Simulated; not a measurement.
# Ag2Mn2, a composed functional: a self-consistent calculation at fixed positions

Program: an electronic-structure code (development build), plane waves with its own PAW datasets. The cell is a known structure type with other elements put in, then strained and with its atoms displaced. It was generated, and needn't be a real material.

## Input

Lengths are in Å, energies in eV and positions fractional. Keys for the starting density, mixing and convergence are left out.

```yaml
crystal:
  lattice:
    - [-0.001649, 2.976066, 3.004075]
    - [3.032666, -0.019264, 3.02169]
    - [3.046396, 3.007411, -0.032994]
  atoms:
    - { symbol: Ag, position: [0.003554, 0.992379, 0.985182] }
    - { symbol: Mn, position: [0.262115, 0.209972, 0.257686] }
    - { symbol: Mn, position: [0.75875, 0.748142, 0.739905] }
    - { symbol: Ag, position: [0.500096, 0.475066, 0.504953] }
kpoints:
  mp_grid: { grid: [5, 5, 5], shift: [0.5, 0.5, 0.5] }
magnetization:
  spin_polarized: false
scf:
  occupations: { method: gaussian, width: 0.1381 }
  lower_state_search: "off"
hamiltonian:
  pseudopotentials: { kind: paw }
  xc:
    exchange: { pbe: { weight: 1.0, kappa: 1.123, mu: 0.1073 } }
    correlation: lda
basis:
  ecutwfc: 420
```

## Result

- Free energy: -22874.6333 eV per cell, -5718.6583 eV per atom (its zero depends on the PAW datasets)
- Energy extrapolated to zero smearing: -22874.5962 eV per cell
- Valence electrons: 68
- k-points at the start of the run: 63
- Spin: not polarised

Electrons near each atom are the smooth valence density's integral over a sphere (radii in Å: Ag 1.40, Mn 1.40). The spheres may overlap, only waves up to 11 Å⁻¹ are summed, and the values aren't ionic charges.

| Atom | Electrons |
|---|---|
| Ag 1 | 18.46 |
| Mn 2 | 14.57 |
| Mn 3 | 14.58 |
| Ag 4 | 18.46 |

Long-wave Fourier components of the smooth valence density, as its integral over the cell times exp(-iG·r), in electrons:

| h k l | d, Å | Re | Im |
|---|---|---|---|
| 0 0 1 | 3.521 | -1.34 | 1.73 |
| 0 1 0 | 3.500 | 2.87 | -1.15 |
| 1 0 0 | 3.473 | -0.24 | -0.29 |
| 1 1 1 | 3.470 | -1.21 | -0.18 |
| 0 1 1 | 3.040 | 4.48 | 0.48 |
| 1 1 0 | 3.029 | 4.46 | 0.93 |
| 1 0 1 | 3.001 | 4.44 | 1.70 |
| 1 0 -1 | 2.151 | 34.2 | -1.95 |
| 0 1 -1 | 2.150 | 33.8 | 3.25 |
| 1 2 1 | 2.140 | 33.1 | 7.24 |
| 1 1 2 | 2.140 | 33.8 | 4.06 |
| 1 -1 0 | 2.132 | 33.4 | -5.14 |
| 2 1 1 | 2.114 | 33.5 | 2.09 |
| 0 1 2 | 1.838 | -0.26 | 0.99 |

This state isn't known to be the ground state.
